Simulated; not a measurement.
# PrSn3, PBE: a self-consistent calculation at fixed positions

Program: an electronic-structure code (development build), plane waves with its own PAW datasets. The cell matches entry 1537948 of the Crystallography Open Database, at 0.979 times its volume per atom.

## Input

Lengths are in Å, energies in eV and positions fractional. Keys for the starting density, mixing and convergence are left out.

```yaml
crystal:
  lattice:
    - [4.683044, 0.0, 0.0]
    - [0.0, 4.683044, 0.0]
    - [0.0, 0.0, 4.683044]
  atoms:
    - { symbol: Pr, position: [0.0, 0.0, 0.0] }
    - { symbol: Sn, position: [0.0, 0.5, 0.5] }
    - { symbol: Sn, position: [0.5, 0.0, 0.5] }
    - { symbol: Sn, position: [0.5, 0.5, 0.0] }
kpoints:
  mp_grid: { grid: [4, 4, 4], shift: [0.5, 0.5, 0.5] }
magnetization:
  spin_polarized: false
scf:
  occupations: { method: fermi_dirac }
  lower_state_search: "off"
hamiltonian:
  pseudopotentials: { kind: paw }
  xc: pbe
basis:
  ecutwfc: 420
```

## Result

- Free energy: -25009.0590 eV per cell, -6252.2648 eV per atom (its zero depends on the PAW datasets)
- Energy extrapolated to zero smearing: -25008.8795 eV per cell
- Valence electrons: 55
- k-points at the start of the run: 4
- Spin: not polarised

Electrons near each atom are the smooth valence density's integral over a sphere (radii in Å: Pr 1.40, Sn 1.40). The spheres may overlap, only waves up to 11 Å⁻¹ are summed, and the values aren't ionic charges.

| Atom | Electrons |
|---|---|
| Pr 1 | 10.49 |
| Sn 2 | 12.25 |
| Sn 3 | 12.25 |
| Sn 4 | 12.25 |

Long-wave Fourier components of the smooth valence density, as its integral over the cell times exp(-iG·r), in electrons:

| h k l | d, Å | Re | Im |
|---|---|---|---|
| 0 0 1 | 4.683 | -1.99 | 0.00 |
| 0 1 0 | 4.683 | -1.99 | 0.00 |
| 1 0 0 | 4.683 | -1.99 | 0.00 |
| 0 1 1 | 3.311 | -2.53 | 0.00 |
| 0 1 -1 | 3.311 | -2.53 | 0.00 |
| 1 0 1 | 3.311 | -2.53 | 0.00 |
| 1 0 -1 | 3.311 | -2.53 | 0.00 |
| 1 1 0 | 3.311 | -2.53 | 0.00 |
| 1 -1 0 | 3.311 | -2.53 | 0.00 |
| 1 1 1 | 2.704 | 26.9 | 0.00 |
| 1 1 -1 | 2.704 | 26.9 | 0.00 |
| 1 -1 1 | 2.704 | 26.9 | 0.00 |
| 1 -1 -1 | 2.704 | 26.9 | 0.00 |
| 0 0 2 | 2.341 | 22.6 | 0.00 |

This state isn't known to be the ground state.
